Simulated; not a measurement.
# Ba4Zn2Ga4, a composed functional: a self-consistent calculation at fixed positions

Program: an electronic-structure code (development build), plane waves with its own PAW datasets. The cell is a known structure type with other elements put in, then strained and with its atoms displaced. It was generated, and needn't be a real material.

## Input

Lengths are in Å, energies in eV and positions fractional. Keys for the starting density, mixing and convergence are left out.

```yaml
crystal:
  lattice:
    - [-0.024833, -0.062742, 6.315988]
    - [7.021145, 0.024857, -0.026276]
    - [3.547103, 6.560659, -3.235535]
  atoms:
    - { symbol: Ba, position: [0.370313, 0.866651, 0.716524] }
    - { symbol: Ba, position: [0.652895, 0.15552, 0.277319] }
    - { symbol: Ba, position: [0.190102, 0.558949, 0.311597] }
    - { symbol: Ba, position: [0.802554, 0.427261, 0.73443] }
    - { symbol: Zn, position: [0.306551, 0.995773, 0.999214] }
    - { symbol: Zn, position: [0.772342, 0.025816, 0.003311] }
    - { symbol: Ga, position: [0.049225, 0.117886, 0.194294] }
    - { symbol: Ga, position: [0.92051, 0.856222, 0.854276] }
    - { symbol: Ga, position: [0.381541, 0.297798, 0.769817] }
    - { symbol: Ga, position: [0.598876, 0.675961, 0.211208] }
kpoints:
  mp_grid: { grid: [3, 3, 3], shift: [0.5, 0.0, 0.5] }
magnetization:
  spin_polarized: false
scf:
  occupations: { method: fermi_dirac }
  lower_state_search: "off"
hamiltonian:
  pseudopotentials: { kind: paw }
  xc:
    exchange: { pbe: { weight: 1.0, kappa: 0.627, mu: 0.1944 } }
    correlation: { pbe: { weight: 1.0, beta: 0.0441 } }
basis:
  ecutwfc: 420
```

## Result

- Free energy: -45455.3449 eV per cell, -4545.5345 eV per atom (its zero depends on the PAW datasets)
- Energy extrapolated to zero smearing: -45455.2090 eV per cell
- Valence electrons: 116
- k-points at the start of the run: 14
- Spin: not polarised

Electrons near each atom are the smooth valence density's integral over a sphere (radii in Å: Ba 1.40, Zn 1.40, Ga 1.40). The spheres may overlap, only waves up to 11 Å⁻¹ are summed, and the values aren't ionic charges.

| Atom | Electrons |
|---|---|
| Ba 1 | 7.44 |
| Ba 2 | 7.44 |
| Ba 3 | 7.47 |
| Ba 4 | 7.48 |
| Zn 5 | 11.53 |
| Zn 6 | 11.78 |
| Ga 7 | 12.22 |
| Ga 8 | 12.01 |
| Ga 9 | 12.19 |
| Ga 10 | 12.02 |

Long-wave Fourier components of the smooth valence density, as its integral over the cell times exp(-iG·r), in electrons:

| h k l | d, Å | Re | Im |
|---|---|---|---|
| 0 0 1 | 6.516 | 31.2 | -1.18 |
| 0 1 1 | 6.199 | 29.8 | 1.44 |
| 0 1 0 | 6.163 | 24.4 | -2.16 |
| 1 0 -1 | 5.728 | 0.04 | 7.94 |
| 1 0 0 | 5.639 | -2.95 | 2.23 |
| 1 -1 -1 | 4.713 | -13.4 | 0.77 |
| 1 1 0 | 4.678 | 4.05 | 0.14 |
| 1 -1 -2 | 3.855 | -22.4 | 0.31 |
| 1 1 -1 | 3.818 | 17.6 | 7.80 |
| 1 -1 0 | 3.784 | 16.3 | 0.70 |
| 1 1 1 | 3.782 | -15.3 | -6.28 |
| 0 1 2 | 3.706 | 15.7 | 4.32 |
| 0 1 -1 | 3.682 | 22.4 | 2.14 |
| 1 0 -2 | 3.612 | 6.12 | -4.22 |

This state isn't known to be the ground state.
